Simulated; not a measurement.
# Rh4Bi8, PBE: a self-consistent calculation at fixed positions

Program: an electronic-structure code (development build), plane waves with its own PAW datasets. The cell is a known structure type with other elements put in, then strained and with its atoms displaced. It was generated, and needn't be a real material.

## Input

Lengths are in Å, energies in eV and positions fractional. Keys for the starting density, mixing and convergence are left out.

```yaml
crystal:
  lattice:
    - [6.685498, 0.008312, 0.055094]
    - [0.008312, 6.718802, -0.024881]
    - [0.055094, -0.024881, 6.57792]
  atoms:
    - { symbol: Rh, position: [0.005841, 0.974344, 0.966916] }
    - { symbol: Rh, position: [0.482898, 0.983123, 0.511651] }
    - { symbol: Rh, position: [0.501365, 0.497743, 0.007719] }
    - { symbol: Rh, position: [0.021695, 0.514238, 0.510337] }
    - { symbol: Bi, position: [0.385287, 0.356517, 0.348494] }
    - { symbol: Bi, position: [0.122728, 0.622424, 0.892464] }
    - { symbol: Bi, position: [0.881289, 0.133726, 0.622823] }
    - { symbol: Bi, position: [0.626673, 0.87697, 0.106498] }
    - { symbol: Bi, position: [0.62535, 0.618328, 0.642649] }
    - { symbol: Bi, position: [0.879136, 0.407555, 0.150452] }
    - { symbol: Bi, position: [0.124209, 0.863614, 0.339397] }
    - { symbol: Bi, position: [0.393836, 0.149739, 0.844619] }
kpoints:
  mp_grid: { grid: [3, 3, 3], shift: [0.0, 0.0, 0.0] }
magnetization:
  spin_polarized: false
scf:
  occupations: { method: fermi_dirac }
  lower_state_search: "off"
hamiltonian:
  pseudopotentials: { kind: paw }
  xc: pbe
basis:
  ecutwfc: 420
```

## Result

- Free energy: -124783.6884 eV per cell, -10398.6407 eV per atom (its zero depends on the PAW datasets)
- Energy extrapolated to zero smearing: -124783.5637 eV per cell
- Valence electrons: 188
- k-points at the start of the run: 14
- Spin: not polarised

Electrons near each atom are the smooth valence density's integral over a sphere (radii in Å: Rh 1.40, Bi 1.40). The spheres may overlap, only waves up to 11 Å⁻¹ are summed, and the values aren't ionic charges.

| Atom | Electrons |
|---|---|
| Rh 1 | 16.36 |
| Rh 2 | 16.32 |
| Rh 3 | 16.47 |
| Rh 4 | 16.33 |
| Bi 5 | 12.91 |
| Bi 6 | 13.03 |
| Bi 7 | 12.85 |
| Bi 8 | 12.86 |
| Bi 9 | 12.87 |
| Bi 10 | 12.92 |
| Bi 11 | 12.90 |
| Bi 12 | 12.95 |

Long-wave Fourier components of the smooth valence density, as its integral over the cell times exp(-iG·r), in electrons:

| h k l | d, Å | Re | Im |
|---|---|---|---|
| 0 1 0 | 6.719 | -3.88 | 4.52 |
| 1 0 0 | 6.685 | -0.76 | -2.75 |
| 0 0 1 | 6.577 | 2.99 | 2.51 |
| 1 1 0 | 4.745 | -2.12 | 5.39 |
| 1 -1 0 | 4.733 | -0.81 | -6.90 |
| 1 0 1 | 4.728 | -2.63 | 1.06 |
| 0 1 -1 | 4.718 | -4.00 | -0.28 |
| 0 1 1 | 4.682 | -0.56 | 9.54 |
| 1 0 -1 | 4.650 | 1.36 | 2.74 |
| 1 -1 1 | 3.873 | 23.0 | -0.19 |
| 1 1 1 | 3.860 | 23.8 | 5.34 |
| 1 1 -1 | 3.836 | 22.5 | 6.49 |
| 1 -1 -1 | 3.811 | 28.7 | -5.06 |
| 0 2 0 | 3.359 | 43.7 | 3.90 |

This state isn't known to be the ground state.
